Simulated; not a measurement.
# La3Br3In, PBE0: a self-consistent calculation at fixed positions

Program: an electronic-structure code (development build), plane waves with its own PAW datasets. The cell is a known structure type with other elements put in, then strained and with its atoms displaced. It was generated, and needn't be a real material.

## Input

Lengths are in Å, energies in eV and positions fractional. Keys for the starting density, mixing and convergence are left out.

```yaml
crystal:
  lattice:
    - [6.326846, -0.006537, -0.003756]
    - [-0.006537, 6.303531, -0.012454]
    - [-0.003756, -0.012454, 6.331433]
  atoms:
    - { symbol: La, position: [0.536709, 0.474411, 0.993033] }
    - { symbol: La, position: [0.982728, 0.503171, 0.459655] }
    - { symbol: La, position: [0.515572, 0.951725, 0.430796] }
    - { symbol: Br, position: [0.462486, 0.948739, 0.031545] }
    - { symbol: Br, position: [0.993527, 0.50915, 0.01264] }
    - { symbol: Br, position: [0.98501, 0.985023, 0.523497] }
    - { symbol: In, position: [0.469681, 0.462757, 0.508716] }
kpoints:
  mp_grid: { grid: [2, 2, 2], shift: [0, 0, 0] }
magnetization:
  spin_polarized: false
scf:
  occupations: { method: fermi_dirac }
hamiltonian:
  pseudopotentials: { kind: paw }
  xc: pbe0
basis:
  ecutwfc: 420
```

## Result

The hybrid ran on the mesh above. Its free energy and density were then corrected to a 3×3×3 mesh, by adding the change that a PBE run showed between the two meshes.

- Free energy: -32724.9456 eV per cell, -4674.9922 eV per atom (its zero depends on the PAW datasets)
- Valence electrons: 67
- k-points at the start of the run: 8
- Spin: not polarised

Electrons near each atom are the smooth valence density's integral over a sphere (radii in Å: La 1.40, Br 1.40, In 1.40). The spheres may overlap, only waves up to 11 Å⁻¹ are summed, and the values aren't ionic charges.

| Atom | Electrons |
|---|---|
| La 1 | 8.13 |
| La 2 | 8.14 |
| La 3 | 8.23 |
| Br 4 | 6.25 |
| Br 5 | 6.18 |
| Br 6 | 6.13 |
| In 7 | 11.66 |

Long-wave Fourier components of the smooth valence density, as its integral over the cell times exp(-iG·r), in electrons:

| h k l | d, Å | Re | Im |
|---|---|---|---|
| 0 0 1 | 6.331 | -13.2 | -5.43 |
| 1 0 0 | 6.327 | -13.6 | 0.93 |
| 0 1 0 | 6.303 | -14.4 | 1.40 |
| 1 0 -1 | 4.478 | -1.40 | -0.84 |
| 0 1 -1 | 4.476 | -2.13 | 2.28 |
| 1 0 1 | 4.473 | -0.93 | 2.35 |
| 1 -1 0 | 4.470 | -0.90 | -1.32 |
| 1 1 0 | 4.461 | -1.14 | 0.18 |
| 0 1 1 | 4.458 | 0.46 | -0.89 |
| 1 -1 1 | 3.655 | -5.14 | 2.88 |
| 1 1 -1 | 3.653 | -2.64 | -11.1 |
| 1 -1 -1 | 3.648 | -6.85 | -8.67 |
| 1 1 1 | 3.640 | -5.21 | 0.43 |
| 0 0 2 | 3.166 | 27.5 | 2.32 |

This state isn't known to be the ground state.
